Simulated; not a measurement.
# AlF10Mn2, PBE: a self-consistent calculation at fixed positions

Program: an electronic-structure code (development build), plane waves with its own PAW datasets. The cell is a crystal's, with a point defect. It was generated, and needn't be a real material.

## Input

Lengths are in Å, energies in eV and positions fractional. Keys for the starting density, mixing and convergence are left out.

```yaml
crystal:
  lattice:
    - [-9.562291, 0.031659, -0.059404]
    - [0.022292, 0.003267, 3.564739]
    - [-0.005198, 4.836983, 1.786864]
  atoms:
    - { symbol: Al, position: [0.750256, 0.817593, 0.405854] }
    - { symbol: F, position: [0.886702, 0.728948, 0.658472] }
    - { symbol: F, position: [0.113796, 0.376148, 0.347346] }
    - { symbol: F, position: [0.609898, 0.727907, 0.652716] }
    - { symbol: F, position: [0.387182, 0.369544, 0.347954] }
    - { symbol: F, position: [0.74982, 0.286915, 0.395386] }
    - { symbol: F, position: [0.24842, 0.678507, 0.609215] }
    - { symbol: F, position: [0.889813, 0.931098, 0.128263] }
    - { symbol: F, position: [0.109856, 0.054525, 0.874795] }
    - { symbol: F, position: [0.613596, 0.948379, 0.121768] }
    - { symbol: F, position: [0.388979, 0.062779, 0.873738] }
    - { symbol: Mn, position: [0.002254, 0.501814, 0.998947] }
    - { symbol: Mn, position: [0.499278, 0.493062, 0.990967] }
kpoints:
  mp_grid: { grid: [2, 5, 4], shift: [0.0, 0.0, 0.5] }
magnetization:
  spin_polarized: false
scf:
  occupations: { method: fermi_dirac }
  lower_state_search: "off"
hamiltonian:
  pseudopotentials: { kind: paw }
  xc: pbe
basis:
  ecutwfc: 420
```

## Result

- Free energy: -16414.6809 eV per cell, -1262.6678 eV per atom (its zero depends on the PAW datasets)
- Energy extrapolated to zero smearing: -16414.3128 eV per cell
- Valence electrons: 103
- k-points at the start of the run: 20
- Spin: not polarised

Electrons near each atom are the smooth valence density's integral over a sphere (radii in Å: Al 1.40, F 0.96, Mn 1.40). The spheres may overlap, only waves up to 11 Å⁻¹ are summed, and the values aren't ionic charges.

| Atom | Electrons |
|---|---|
| Al 1 | 4.61 |
| F 2 | 6.76 |
| F 3 | 6.50 |
| F 4 | 6.77 |
| F 5 | 6.49 |
| F 6 | 6.85 |
| F 7 | 6.39 |
| F 8 | 6.73 |
| F 9 | 6.55 |
| F 10 | 6.72 |
| F 11 | 6.55 |
| Mn 12 | 14.12 |
| Mn 13 | 14.13 |

Long-wave Fourier components of the smooth valence density, as its integral over the cell times exp(-iG·r), in electrons:

| h k l | d, Å | Re | Im |
|---|---|---|---|
| 1 0 0 | 9.562 | 0.07 | 1.89 |
| 0 0 1 | 4.835 | 17.2 | 0.37 |
| 2 0 0 | 4.781 | 19.1 | -0.35 |
| 1 0 1 | 4.327 | 6.44 | -1.69 |
| 1 0 -1 | 4.303 | -6.11 | -0.26 |
| 2 0 1 | 3.411 | 31.9 | 1.08 |
| 2 0 -1 | 3.388 | 31.8 | -1.46 |
| 0 1 1 | 3.347 | -14.9 | 1.79 |
| 0 1 0 | 3.342 | -13.2 | 3.05 |
| 3 0 0 | 3.187 | -0.15 | -1.05 |
| 1 -1 0 | 3.169 | 7.44 | 4.30 |
| 1 -1 -1 | 3.168 | -7.48 | -6.38 |
| 1 1 1 | 3.150 | 7.77 | -3.02 |
| 1 1 0 | 3.142 | -7.58 | 7.02 |

This state isn't known to be the ground state.
